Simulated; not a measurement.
# Au4Ba2P8, PBE: a self-consistent calculation at fixed positions

Program: an electronic-structure code (development build), plane waves with its own PAW datasets. The cell is strained, with displaced atoms. It was generated, and needn't be a real material.

## Input

Lengths are in Å, energies in eV and positions fractional. Keys for the starting density, mixing and convergence are left out.

```yaml
crystal:
  lattice:
    - [-3.196976, 4.41071, -0.004276]
    - [3.193876, -0.012812, 10.719229]
    - [3.176638, 4.395763, -5.8e-05]
  atoms:
    - { symbol: Au, position: [0.28685, 0.579324, 0.945931] }
    - { symbol: Au, position: [0.956788, 0.926656, 0.294798] }
    - { symbol: Au, position: [0.703715, 0.421251, 0.040861] }
    - { symbol: Au, position: [0.040382, 0.071159, 0.696824] }
    - { symbol: Ba, position: [0.132293, 0.248327, 0.146039] }
    - { symbol: Ba, position: [0.874025, 0.741286, 0.891316] }
    - { symbol: P, position: [0.120075, 0.602626, 0.377117] }
    - { symbol: P, position: [0.493102, 0.593964, 0.496631] }
    - { symbol: P, position: [0.519955, 0.901471, 0.462064] }
    - { symbol: P, position: [0.393427, 0.912173, 0.128108] }
    - { symbol: P, position: [0.879394, 0.408876, 0.598955] }
    - { symbol: P, position: [0.509848, 0.406464, 0.495454] }
    - { symbol: P, position: [0.509335, 0.096075, 0.528311] }
    - { symbol: P, position: [0.608334, 0.091826, 0.867629] }
kpoints:
  mp_grid: { grid: [4, 2, 4], shift: [0.5, 0.5, 0.5] }
magnetization:
  spin_polarized: false
scf:
  occupations: { method: fermi_dirac }
  lower_state_search: "off"
hamiltonian:
  pseudopotentials: { kind: paw }
  xc: pbe
basis:
  ecutwfc: 420
```

## Result

- Free energy: -70547.9263 eV per cell, -5039.1376 eV per atom (its zero depends on the PAW datasets)
- Energy extrapolated to zero smearing: -70547.9172 eV per cell
- Valence electrons: 136
- k-points at the start of the run: 16
- Spin: not polarised

Electrons near each atom are the smooth valence density's integral over a sphere (radii in Å: Au 1.40, Ba 1.40, P 1.39). The spheres may overlap, only waves up to 11 Å⁻¹ are summed, and the values aren't ionic charges.

| Atom | Electrons |
|---|---|
| Au 1 | 18.08 |
| Au 2 | 18.14 |
| Au 3 | 18.06 |
| Au 4 | 18.04 |
| Ba 5 | 7.36 |
| Ba 6 | 7.36 |
| P 7 | 4.76 |
| P 8 | 4.90 |
| P 9 | 5.03 |
| P 10 | 5.02 |
| P 11 | 4.79 |
| P 12 | 4.93 |
| P 13 | 4.92 |
| P 14 | 5.08 |

Long-wave Fourier components of the smooth valence density, as its integral over the cell times exp(-iG·r), in electrons:

| h k l | d, Å | Re | Im |
|---|---|---|---|
| 0 1 0 | 10.717 | 0.44 | 0.51 |
| 0 2 0 | 5.359 | 34.8 | -0.91 |
| 1 -1 0 | 5.032 | 19.0 | -0.45 |
| 1 0 0 | 5.028 | 16.9 | 0.59 |
| 0 1 1 | 5.010 | -21.0 | -0.02 |
| 0 0 1 | 5.009 | 15.1 | -0.77 |
| 1 0 1 | 4.403 | -0.74 | -0.71 |
| 1 -2 0 | 4.194 | 31.3 | 1.73 |
| 1 1 0 | 4.188 | 31.2 | 1.23 |
| 0 2 1 | 4.180 | 29.2 | 1.72 |
| 0 1 -1 | 4.178 | -31.0 | 2.23 |
| 1 -1 1 | 4.074 | -17.1 | -3.25 |
| 1 1 1 | 4.071 | 12.2 | 2.41 |
| 0 3 0 | 3.572 | 4.29 | 0.02 |

This state isn't known to be the ground state.
